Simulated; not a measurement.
# F6PtMn, r2SCAN +U: a self-consistent calculation at fixed positions

Program: an electronic-structure code (development build), plane waves with its own PAW datasets. The cell matches entry 1536610 of the Crystallography Open Database, at 0.990 times its volume per atom.

## Input

Lengths are in Å, energies in eV and positions fractional. Keys for the starting density, mixing and convergence are left out.

```yaml
crystal:
  lattice:
    - [2.53643384, 1.46441431, 4.72736453]
    - [-2.53643384, 1.46441431, 4.72736453]
    - [0.0, -2.92881866, 4.72736453]
  atoms:
    - { symbol: F, position: [0.239, 0.649, 0.872] }
    - { symbol: F, position: [0.872, 0.239, 0.649] }
    - { symbol: F, position: [0.649, 0.872, 0.239] }
    - { symbol: F, position: [0.761, 0.351, 0.128] }
    - { symbol: F, position: [0.128, 0.761, 0.351] }
    - { symbol: F, position: [0.351, 0.128, 0.761] }
    - { symbol: Pt, position: [0.0, 0.0, 0.0] }
    - { symbol: Mn, position: [0.5, 0.5, 0.5] }
kpoints:
  mp_grid: { grid: [4, 4, 4], shift: [0.5, 0.5, 0.5] }
magnetization:
  spin_polarized: true
scf:
  occupations: { method: fermi_dirac, width: 0.0555 }
hamiltonian:
  pseudopotentials: { kind: paw }
  xc: r2scan
  hubbard:
    projectors: all-electron-ortho-atomic
    sites: [{ species: Mn, l: d, u_eff: 3.58 }]
basis:
  ecutwfc: 500
```

## Result

- Free energy: -21297.8407 eV per cell, -2662.2301 eV per atom (its zero depends on the PAW datasets)
- Energy extrapolated to zero smearing: -21297.8407 eV per cell
- Valence electrons: 75
- k-points at the start of the run: 12
- Spin: collinear
- Total spin moment of the cell: about 5.0 μB

Electrons near each atom are the smooth valence density's integral over a sphere (radii in Å: F 0.96, Pt 1.40, Mn 1.40). The spheres may overlap, only waves up to 11 Å⁻¹ are summed, and the values aren't ionic charges. The spin moments are the program's own, from other spheres that don't overlap.

| Atom | Electrons | Spin moment, μB |
|---|---|---|
| F 1 | 6.81 | 0.02 |
| F 2 | 6.81 | 0.02 |
| F 3 | 6.81 | 0.02 |
| F 4 | 6.81 | 0.02 |
| F 5 | 6.81 | 0.02 |
| F 6 | 6.81 | 0.02 |
| Pt 7 | 18.01 | 0.07 |
| Mn 8 | 14.29 | 4.18 |

Eigenvalues of the Hubbard occupation matrices (spin up; spin down):

- Mn 8 3d: 0.97 0.97 1.00 1.00 1.00; 0.02 0.02 0.03 0.07 0.07

Long-wave Fourier components of the smooth valence density, as its integral over the cell times exp(-iG·r), in electrons:

| h k l | d, Å | Re | Im |
|---|---|---|---|
| 1 1 1 | 4.727 | 4.07 | 0.00 |
| 0 0 1 | 4.197 | 3.45 | 0.00 |
| 0 1 0 | 4.197 | 3.45 | 0.00 |
| 1 0 0 | 4.197 | 3.45 | 0.00 |
| 0 1 1 | 3.735 | 30.2 | 0.00 |
| 1 0 1 | 3.735 | 30.2 | 0.00 |
| 1 1 0 | 3.735 | 30.2 | 0.00 |
| 1 1 2 | 2.759 | 14.2 | 0.00 |
| 1 2 1 | 2.759 | 14.2 | 0.00 |
| 2 1 1 | 2.759 | 14.2 | 0.00 |
| 0 1 -1 | 2.536 | 4.98 | 0.00 |
| 1 0 -1 | 2.536 | 4.98 | 0.00 |
| 1 -1 0 | 2.536 | 4.98 | 0.00 |
| 1 2 2 | 2.383 | -1.52 | 0.00 |

This state isn't known to be the ground state.
